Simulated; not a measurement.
# Pb2Tl4Zr2S8, r2SCAN: a self-consistent calculation at fixed positions

Program: an electronic-structure code (development build), plane waves with its own PAW datasets. The cell is a slab in vacuum. It was generated, and needn't be a real material.

## Input

Lengths are in Å, energies in eV and positions fractional. Keys for the starting density, mixing and convergence are left out.

```yaml
crystal:
  lattice:
    - [6.531733, 0.0, 0.0]
    - [-2.013122, 8.40337, 0.0]
    - [0.0, 0.0, 23.45650151]
  atoms:
    - { symbol: Pb, position: [0.739376, 0.009054, 0.36327919] }
    - { symbol: Pb, position: [0.43555, 0.354641, 0.59263746] }
    - { symbol: Tl, position: [0.785536, 0.509042, 0.36237288] }
    - { symbol: Tl, position: [0.861383, 0.74204, 0.51155732] }
    - { symbol: Tl, position: [0.450443, 0.8683, 0.59171613] }
    - { symbol: Tl, position: [0.342519, 0.61693, 0.43631661] }
    - { symbol: Zr, position: [0.892466, 0.265048, 0.51801827] }
    - { symbol: Zr, position: [0.331599, 0.127693, 0.44033183] }
    - { symbol: S, position: [0.129283, 0.061169, 0.53627967] }
    - { symbol: S, position: [0.582992, 0.349247, 0.48363727] }
    - { symbol: S, position: [0.056675, 0.295896, 0.41318354] }
    - { symbol: S, position: [0.577849, 0.967723, 0.47812702] }
    - { symbol: S, position: [0.734522, 0.13934, 0.62450169] }
    - { symbol: S, position: [0.126785, 0.50561, 0.55352959] }
    - { symbol: S, position: [0.700509, 0.64195, 0.63762712] }
    - { symbol: S, position: [0.077268, 0.85452, 0.4026705] }
kpoints:
  mp_grid: { grid: [3, 2, 1], shift: [0.5, 0.0, 0.0] }
magnetization:
  spin_polarized: false
scf:
  occupations: { method: fermi_dirac }
  lower_state_search: "off"
hamiltonian:
  pseudopotentials: { kind: paw }
  xc: r2scan
efield:
  axis: 3
  dipole_correction: true
  amplitude: -0.076
basis:
  ecutwfc: 500
```

## Result

- Free energy: -85322.4145 eV per cell, -5332.6509 eV per atom (its zero depends on the PAW datasets)
- Energy extrapolated to zero smearing: -85322.3057 eV per cell
- Valence electrons: 152
- k-points at the start of the run: 4
- Spin: not polarised

Electrons near each atom are the smooth valence density's integral over a sphere (radii in Å: Pb 1.40, Tl 1.40, Zr 1.40, S 1.32). The spheres may overlap, only waves up to 11 Å⁻¹ are summed, and the values aren't ionic charges.

| Atom | Electrons |
|---|---|
| Pb 1 | 11.82 |
| Pb 2 | 11.85 |
| Tl 3 | 11.12 |
| Tl 4 | 11.18 |
| Tl 5 | 11.17 |
| Tl 6 | 11.16 |
| Zr 7 | 9.91 |
| Zr 8 | 9.93 |
| S 9 | 5.30 |
| S 10 | 5.53 |
| S 11 | 5.33 |
| S 12 | 5.33 |
| S 13 | 5.13 |
| S 14 | 5.31 |
| S 15 | 5.02 |
| S 16 | 5.21 |

Long-wave Fourier components of the smooth valence density, as its integral over the cell times exp(-iG·r), in electrons:

| h k l | d, Å | Re | Im |
|---|---|---|---|
| 0 0 1 | 23.456 | -128 | -8.39 |
| 0 0 2 | 11.728 | 70.8 | 9.71 |
| 0 1 0 | 8.403 | 1.89 | -5.88 |
| 0 1 1 | 7.911 | -0.78 | 3.47 |
| 0 1 -1 | 7.911 | -2.61 | 8.23 |
| 0 0 3 | 7.819 | -12.4 | -3.15 |
| 0 1 2 | 6.831 | -0.71 | -2.14 |
| 0 1 -2 | 6.831 | 3.03 | -8.71 |
| 1 0 0 | 6.352 | -10.2 | 14.7 |
| 1 0 1 | 6.131 | 13.8 | -17.9 |
| 1 0 -1 | 6.131 | 1.43 | 3.73 |
| 0 0 4 | 5.864 | -20.5 | -5.41 |
| 1 -1 0 | 5.753 | -0.83 | 2.12 |
| 0 1 3 | 5.724 | 2.03 | 1.55 |

This state isn't known to be the ground state.
